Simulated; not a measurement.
# Pd4Au4I4, a composed functional: a self-consistent calculation at fixed positions

Program: an electronic-structure code (development build), plane waves with its own PAW datasets. The cell is a known structure type with other elements put in, at an estimated volume. It was generated, and needn't be a real material.

## Input

Lengths are in Å, energies in eV and positions fractional. Keys for the starting density, mixing and convergence are left out.

```yaml
crystal:
  lattice:
    - [6.72030894, 0.0, 0.0]
    - [0.0, 7.00628723, 0.0]
    - [-1.86707497, 0.0, 6.40023742]
  atoms:
    - { symbol: Pd, position: [0.672, 0.1301, 0.991] }
    - { symbol: Pd, position: [0.328, 0.6301, 0.509] }
    - { symbol: Pd, position: [0.328, 0.8699, 0.009] }
    - { symbol: Pd, position: [0.672, 0.3699, 0.491] }
    - { symbol: Au, position: [0.4654, 0.1395, 0.237] }
    - { symbol: Au, position: [0.5346, 0.6395, 0.263] }
    - { symbol: Au, position: [0.5346, 0.8605, 0.763] }
    - { symbol: Au, position: [0.4654, 0.3605, 0.737] }
    - { symbol: I, position: [0.1758, 0.0857, 0.3892] }
    - { symbol: I, position: [0.8242, 0.5857, 0.1108] }
    - { symbol: I, position: [0.8242, 0.9143, 0.6108] }
    - { symbol: I, position: [0.1758, 0.4143, 0.8892] }
kpoints:
  mp_grid: { grid: [3, 3, 3], shift: [0.5, 0.0, 0.0] }
magnetization:
  spin_polarized: false
scf:
  occupations: { method: cold, width: 0.1054 }
  lower_state_search: "off"
hamiltonian:
  pseudopotentials: { kind: paw }
  xc: { exchange: slater, correlation: lda }
basis:
  ecutwfc: 420
```

## Result

- Free energy: -108253.5177 eV per cell, -9021.1265 eV per atom (its zero depends on the PAW datasets)
- Energy extrapolated to zero smearing: -108253.5162 eV per cell
- Valence electrons: 216
- k-points at the start of the run: 10
- Spin: not polarised

Electrons near each atom are the smooth valence density's integral over a sphere (radii in Å: Pd 1.40, Au 1.40, I 1.40). The spheres may overlap, only waves up to 11 Å⁻¹ are summed, and the values aren't ionic charges.

| Atom | Electrons |
|---|---|
| Pd 1 | 17.40 |
| Pd 2 | 17.40 |
| Pd 3 | 17.40 |
| Pd 4 | 17.40 |
| Au 5 | 18.19 |
| Au 6 | 18.19 |
| Au 7 | 18.19 |
| Au 8 | 18.19 |
| I 9 | 15.11 |
| I 10 | 15.11 |
| I 11 | 15.11 |
| I 12 | 15.11 |

Long-wave Fourier components of the smooth valence density, as its integral over the cell times exp(-iG·r), in electrons:

| h k l | d, Å | Re | Im |
|---|---|---|---|
| 1 0 0 | 6.451 | -70.1 | 0.00 |
| 1 1 0 | 4.746 | 3.49 | 0.00 |
| 1 -1 0 | 4.746 | -3.49 | 0.00 |
| 0 1 1 | 4.725 | 8.63 | 0.00 |
| 0 1 -1 | 4.725 | 8.63 | 0.00 |
| 1 1 -1 | 4.255 | -1.40 | 0.00 |
| 1 -1 -1 | 4.255 | -1.40 | 0.00 |
| 0 2 0 | 3.503 | 8.69 | 0.00 |
| 1 1 1 | 3.484 | -63.9 | 0.00 |
| 1 -1 1 | 3.484 | -63.9 | 0.00 |
| 1 0 -2 | 3.252 | -2.71 | 0.00 |
| 2 0 0 | 3.226 | -7.45 | 0.00 |
| 0 0 2 | 3.200 | 7.34 | 0.00 |
| 1 2 0 | 3.079 | 18.5 | 0.00 |

This state isn't known to be the ground state.
